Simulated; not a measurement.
# Bi2S4Cu2, a composed functional +U: a self-consistent calculation at fixed positions

Program: an electronic-structure code (development build), plane waves with its own PAW datasets. The cell is a known structure type with other elements put in, then strained and with its atoms displaced. It was generated, and needn't be a real material.

## Input

Lengths are in Å, energies in eV and positions fractional. Keys for the starting density, mixing and convergence are left out.

```yaml
crystal:
  lattice:
    - [-0.075854, 5.566747, 0.021125]
    - [5.584914, -0.075854, -0.081433]
    - [2.836043, 2.7243, -6.05632]
  atoms:
    - { symbol: Bi, position: [0.499938, 0.44561, 0.022163] }
    - { symbol: Bi, position: [0.300272, 0.676588, 0.514977] }
    - { symbol: S, position: [0.398667, 0.38726, 0.756913] }
    - { symbol: S, position: [0.677909, 0.130177, 0.256911] }
    - { symbol: S, position: [0.837835, 0.885175, 0.737817] }
    - { symbol: S, position: [0.079517, 0.650118, 0.219324] }
    - { symbol: Cu, position: [0.004183, 0.008651, 0.017966] }
    - { symbol: Cu, position: [0.806257, 0.302117, 0.453014] }
kpoints:
  mp_grid: { grid: [4, 4, 3], shift: [0.5, 0.5, 0.5] }
magnetization:
  spin_polarized: false
scf:
  occupations: { method: fermi_dirac }
  lower_state_search: "off"
hamiltonian:
  pseudopotentials: { kind: paw }
  xc: { exchange: r2scan, correlation: pbesol }
  hubbard:
    projectors: all-electron-ortho-atomic
    sites: [{ species: Cu, l: d, u_eff: 2.39 }]
basis:
  ecutwfc: 500
```

## Result

- Free energy: -41755.3339 eV per cell, -5219.4167 eV per atom (its zero depends on the PAW datasets)
- Energy extrapolated to zero smearing: -41755.3183 eV per cell
- Valence electrons: 92
- k-points at the start of the run: 24
- Spin: not polarised

Electrons near each atom are the smooth valence density's integral over a sphere (radii in Å: Bi 1.40, S 1.32, Cu 1.40). The spheres may overlap, only waves up to 11 Å⁻¹ are summed, and the values aren't ionic charges.

| Atom | Electrons |
|---|---|
| Bi 1 | 12.93 |
| Bi 2 | 12.97 |
| S 3 | 5.91 |
| S 4 | 5.53 |
| S 5 | 5.28 |
| S 6 | 5.65 |
| Cu 7 | 18.61 |
| Cu 8 | 18.76 |

Eigenvalues of the Hubbard occupation matrices (for one spin):

- Cu 7 3d: 0.97 0.98 0.99 0.99 0.99
- Cu 8 3d: 0.97 0.97 0.98 0.99 0.99

Long-wave Fourier components of the smooth valence density, as the integral over the cell of the density times exp(-iG·r), in electrons:

| h k l | d, Å | Re | Im |
|---|---|---|---|
| 0 0 1 | 6.024 | 1.16 | -7.66 |
| 0 1 1 | 5.120 | 9.45 | 1.27 |
| 1 0 0 | 5.065 | 8.87 | 7.79 |
| 1 0 1 | 5.039 | 10.4 | -11.6 |
| 0 1 0 | 5.011 | -3.78 | -10.1 |
| 1 -1 0 | 3.995 | 2.60 | 4.84 |
| 1 1 1 | 3.889 | 0.46 | 4.20 |
| 1 -1 -1 | 3.368 | 45.6 | -22.4 |
| 0 1 2 | 3.304 | 8.83 | -10.8 |
| 1 -1 1 | 3.292 | 41.3 | 3.74 |
| 1 1 2 | 3.289 | 46.9 | -17.1 |
| 1 0 -1 | 3.267 | -0.84 | -2.09 |
| 1 0 2 | 3.246 | -1.60 | 2.22 |
| 1 1 0 | 3.245 | 44.0 | 5.21 |

This state isn't known to be the ground state.
